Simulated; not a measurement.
# Hf10Ga6, r2SCAN: a self-consistent calculation at fixed positions

Program: an electronic-structure code (development build), plane waves with its own PAW datasets. The cell is strained, with displaced atoms. It was generated, and needn't be a real material.

## Input

Lengths are in Å, energies in eV and positions fractional. Keys for the starting density, mixing and convergence are left out.

```yaml
crystal:
  lattice:
    - [3.950966, 6.924324, -0.04993]
    - [-4.045339, 6.97881, 0.097102]
    - [-0.104836, 0.019419, 5.919441]
  atoms:
    - { symbol: Hf, position: [0.298256, 0.334, 0.974874] }
    - { symbol: Hf, position: [0.663298, 0.659686, 0.513525] }
    - { symbol: Hf, position: [0.645691, 0.666622, 0.029038] }
    - { symbol: Hf, position: [0.367339, 0.327624, 0.49899] }
    - { symbol: Ga, position: [0.630909, 0.384297, 0.277582] }
    - { symbol: Ga, position: [0.620795, 0.98725, 0.744692] }
    - { symbol: Ga, position: [0.971897, 0.601931, 0.2525] }
    - { symbol: Ga, position: [0.384995, 0.607051, 0.763505] }
    - { symbol: Ga, position: [0.413074, 0.994837, 0.208614] }
    - { symbol: Ga, position: [0.009513, 0.384539, 0.716128] }
    - { symbol: Hf, position: [0.245895, 0.774835, 0.226031] }
    - { symbol: Hf, position: [0.250735, 0.009901, 0.712445] }
    - { symbol: Hf, position: [0.018595, 0.250823, 0.244567] }
    - { symbol: Hf, position: [0.769061, 0.234337, 0.708125] }
    - { symbol: Hf, position: [0.742128, 0.019881, 0.241449] }
    - { symbol: Hf, position: [0.01166, 0.744378, 0.718267] }
kpoints:
  mp_grid: { grid: [3, 3, 3], shift: [0.5, 0.5, 0.5] }
magnetization:
  spin_polarized: false
scf:
  occupations: { method: fermi_dirac }
  lower_state_search: "off"
hamiltonian:
  pseudopotentials: { kind: paw }
  xc: r2scan
basis:
  ecutwfc: 500
```

## Result

- Free energy: -180077.7567 eV per cell, -11254.8598 eV per atom (its zero depends on the PAW datasets)
- Energy extrapolated to zero smearing: -180077.5851 eV per cell
- Valence electrons: 338
- k-points at the start of the run: 14
- Spin: not polarised

Electrons near each atom are the smooth valence density's integral over a sphere (radii in Å: Hf 1.40, Ga 1.40). The spheres may overlap, only waves up to 11 Å⁻¹ are summed, and the values aren't ionic charges.

| Atom | Electrons |
|---|---|
| Hf 1 | 24.02 |
| Hf 2 | 23.99 |
| Hf 3 | 24.05 |
| Hf 4 | 23.98 |
| Ga 5 | 12.48 |
| Ga 6 | 12.35 |
| Ga 7 | 12.33 |
| Ga 8 | 12.37 |
| Ga 9 | 12.50 |
| Ga 10 | 12.49 |
| Hf 11 | 23.74 |
| Hf 12 | 23.82 |
| Hf 13 | 23.88 |
| Hf 14 | 23.83 |
| Hf 15 | 23.81 |
| Hf 16 | 23.80 |

Long-wave Fourier components of the smooth valence density, as its integral over the cell times exp(-iG·r), in electrons:

| h k l | d, Å | Re | Im |
|---|---|---|---|
| 0 1 0 | 6.969 | -8.46 | -5.50 |
| 1 1 0 | 6.951 | -13.8 | -8.49 |
| 1 0 0 | 6.889 | -12.8 | -1.52 |
| 0 0 1 | 5.916 | -12.2 | -0.06 |
| 0 1 1 | 4.589 | 3.11 | 5.82 |
| 1 0 -1 | 4.551 | -10.7 | -15.1 |
| 1 1 1 | 4.519 | -18.3 | -3.74 |
| 1 1 -1 | 4.491 | 0.65 | -4.59 |
| 0 1 -1 | 4.435 | 0.09 | 10.4 |
| 1 0 1 | 4.428 | 6.93 | -8.58 |
| 1 2 0 | 4.032 | 21.2 | 8.72 |
| 1 -1 0 | 3.996 | 9.35 | 4.42 |
| 2 1 0 | 3.986 | 8.11 | 7.34 |
| 0 2 0 | 3.485 | -48.1 | -4.81 |

This state isn't known to be the ground state.
